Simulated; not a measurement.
# Se4Sc4, PBE: a self-consistent calculation at fixed positions

Program: an electronic-structure code (development build), plane waves with its own PAW datasets. The cell is strained, with displaced atoms. It was generated, and needn't be a real material.

## Input

Lengths are in Å, energies in eV and positions fractional. Keys for the starting density, mixing and convergence are left out.

```yaml
crystal:
  lattice:
    - [-2.821105, 2.842698, 5.243165]
    - [2.654024, -2.825195, 5.150873]
    - [2.580275, 2.676657, -0.037395]
  atoms:
    - { symbol: Se, position: [0.267433, 0.235156, 0.014897] }
    - { symbol: Se, position: [0.240225, 0.75475, 0.455397] }
    - { symbol: Se, position: [0.725294, 0.262756, 0.536905] }
    - { symbol: Se, position: [0.741119, 0.726231, 0.030471] }
    - { symbol: Sc, position: [0.974892, 0.014496, 0.028626] }
    - { symbol: Sc, position: [0.998527, 0.498837, 0.497798] }
    - { symbol: Sc, position: [0.485547, 0.032185, 0.50579] }
    - { symbol: Sc, position: [0.472768, 0.501224, 0.996991] }
kpoints:
  mp_grid: { grid: [3, 3, 5], shift: [0.0, 0.5, 0.0] }
magnetization:
  spin_polarized: false
scf:
  occupations: { method: fermi_dirac, width: 0.0865 }
  lower_state_search: "off"
hamiltonian:
  pseudopotentials: { kind: paw }
  xc: pbe
basis:
  ecutwfc: 420
```

## Result

- Free energy: -30431.0848 eV per cell, -3803.8856 eV per atom (its zero depends on the PAW datasets)
- Energy extrapolated to zero smearing: -30431.0342 eV per cell
- Valence electrons: 108
- k-points at the start of the run: 23
- Spin: not polarised

Electrons near each atom are the smooth valence density's integral over a sphere (radii in Å: Se 1.40, Sc 1.40). The spheres may overlap, only waves up to 11 Å⁻¹ are summed, and the values aren't ionic charges.

| Atom | Electrons |
|---|---|
| Se 1 | 15.45 |
| Se 2 | 15.33 |
| Se 3 | 15.39 |
| Se 4 | 15.29 |
| Sc 5 | 9.65 |
| Sc 6 | 9.72 |
| Sc 7 | 9.88 |
| Sc 8 | 9.88 |

Long-wave Fourier components of the smooth valence density, as the integral over the cell of the density times exp(-iG·r), in electrons:

| h k l | d, Å | Re | Im |
|---|---|---|---|
| 1 0 0 | 6.352 | -3.71 | -0.98 |
| 0 1 0 | 6.202 | -1.78 | -2.81 |
| 1 1 0 | 5.195 | 0.14 | 1.76 |
| 1 -1 0 | 3.937 | 0.05 | -6.83 |
| 0 0 1 | 3.715 | 0.42 | -5.14 |
| 0 1 -1 | 3.246 | -6.96 | 1.83 |
| 1 0 1 | 3.230 | -5.38 | -1.73 |
| 2 1 0 | 3.200 | 3.03 | -1.05 |
| 1 0 -1 | 3.184 | 3.43 | 2.35 |
| 2 0 0 | 3.176 | -18.6 | 2.04 |
| 1 2 0 | 3.142 | 3.35 | 1.68 |
| 0 1 1 | 3.131 | 6.62 | -0.33 |
| 0 2 0 | 3.101 | -18.4 | -6.76 |
| 1 1 -1 | 3.052 | -17.0 | -3.73 |

This state isn't known to be the ground state.
